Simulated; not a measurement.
# Cd2Er4S8, r2SCAN: a self-consistent calculation at fixed positions

Program: an electronic-structure code (development build), plane waves with its own PAW datasets. The cell is disordered. It was generated, and needn't be a real material.

## Input

Lengths are in Å, energies in eV and positions fractional. Keys for the starting density, mixing and convergence are left out.

```yaml
crystal:
  lattice:
    - [7.464462, 2.001833, 0.136251]
    - [1.5962, 7.952631, 0.703729]
    - [0.98462, 0.162535, 6.712543]
  atoms:
    - { symbol: Cd, position: [0.97468, 0.203429, 0.749225] }
    - { symbol: Cd, position: [0.108616, 0.571673, 0.253231] }
    - { symbol: Er, position: [0.714622, 0.649476, 0.573012] }
    - { symbol: Er, position: [0.487604, 0.401992, 0.91352] }
    - { symbol: Er, position: [0.425616, 0.146407, 0.546225] }
    - { symbol: Er, position: [0.787335, 0.911339, 0.979037] }
    - { symbol: S, position: [0.99466, 0.492416, 0.916125] }
    - { symbol: S, position: [0.660447, 0.598172, 0.133787] }
    - { symbol: S, position: [0.976609, 0.941107, 0.338308] }
    - { symbol: S, position: [0.163174, 0.170814, 0.090346] }
    - { symbol: S, position: [0.276918, 0.843667, 0.739951] }
    - { symbol: S, position: [0.419773, 0.533194, 0.44616] }
    - { symbol: S, position: [0.080741, 0.695555, 0.630754] }
    - { symbol: S, position: [0.764311, 0.275054, 0.420243] }
kpoints:
  mp_grid: { grid: [3, 3, 3], shift: [0.5, 0.5, 0.5] }
magnetization:
  spin_polarized: false
scf:
  occupations: { method: fermi_dirac }
  lower_state_search: standard
hamiltonian:
  pseudopotentials: { kind: paw }
  xc: r2scan
basis:
  ecutwfc: 500
```

## Result

- Free energy: -72172.5401 eV per cell, -5155.1814 eV per atom (its zero depends on the PAW datasets)
- Energy extrapolated to zero smearing: -72171.7105 eV per cell
- Valence electrons: 176
- k-points at the start of the run: 14
- Spin: not polarised

Electrons near each atom are the smooth valence density's integral over a sphere (radii in Å: Cd 1.40, Er 1.40, S 1.32). The spheres may overlap, only waves up to 11 Å⁻¹ are summed, and the values aren't ionic charges.

| Atom | Electrons |
|---|---|
| Cd 1 | 18.64 |
| Cd 2 | 18.69 |
| Er 3 | 19.86 |
| Er 4 | 19.84 |
| Er 5 | 19.83 |
| Er 6 | 19.84 |
| S 7 | 5.14 |
| S 8 | 5.13 |
| S 9 | 5.08 |
| S 10 | 5.00 |
| S 11 | 5.15 |
| S 12 | 5.18 |
| S 13 | 5.19 |
| S 14 | 5.10 |

Long-wave Fourier components of the smooth valence density, as its integral over the cell times exp(-iG·r), in electrons:

| h k l | d, Å | Re | Im |
|---|---|---|---|
| 0 1 0 | 7.276 | -17.1 | -5.04 |
| 1 0 0 | 6.880 | 4.86 | 15.4 |
| 0 0 1 | 6.677 | -4.14 | 23.5 |
| 1 1 0 | 6.624 | -10.5 | 19.2 |
| 1 1 1 | 5.187 | 39.1 | 28.1 |
| 0 1 1 | 5.109 | 19.3 | 10.5 |
| 1 0 1 | 5.095 | -1.78 | -2.32 |
| 0 1 -1 | 4.750 | -17.0 | -13.3 |
| 1 0 -1 | 4.536 | 21.6 | 16.7 |
| 1 1 -1 | 4.333 | -5.26 | 13.1 |
| 1 -1 0 | 4.180 | 26.0 | -5.03 |
| 1 2 0 | 4.009 | -15.9 | -14.1 |
| 2 1 0 | 3.808 | 11.8 | -13.1 |
| 1 2 1 | 3.686 | -20.4 | -18.1 |

This state isn't known to be the ground state.
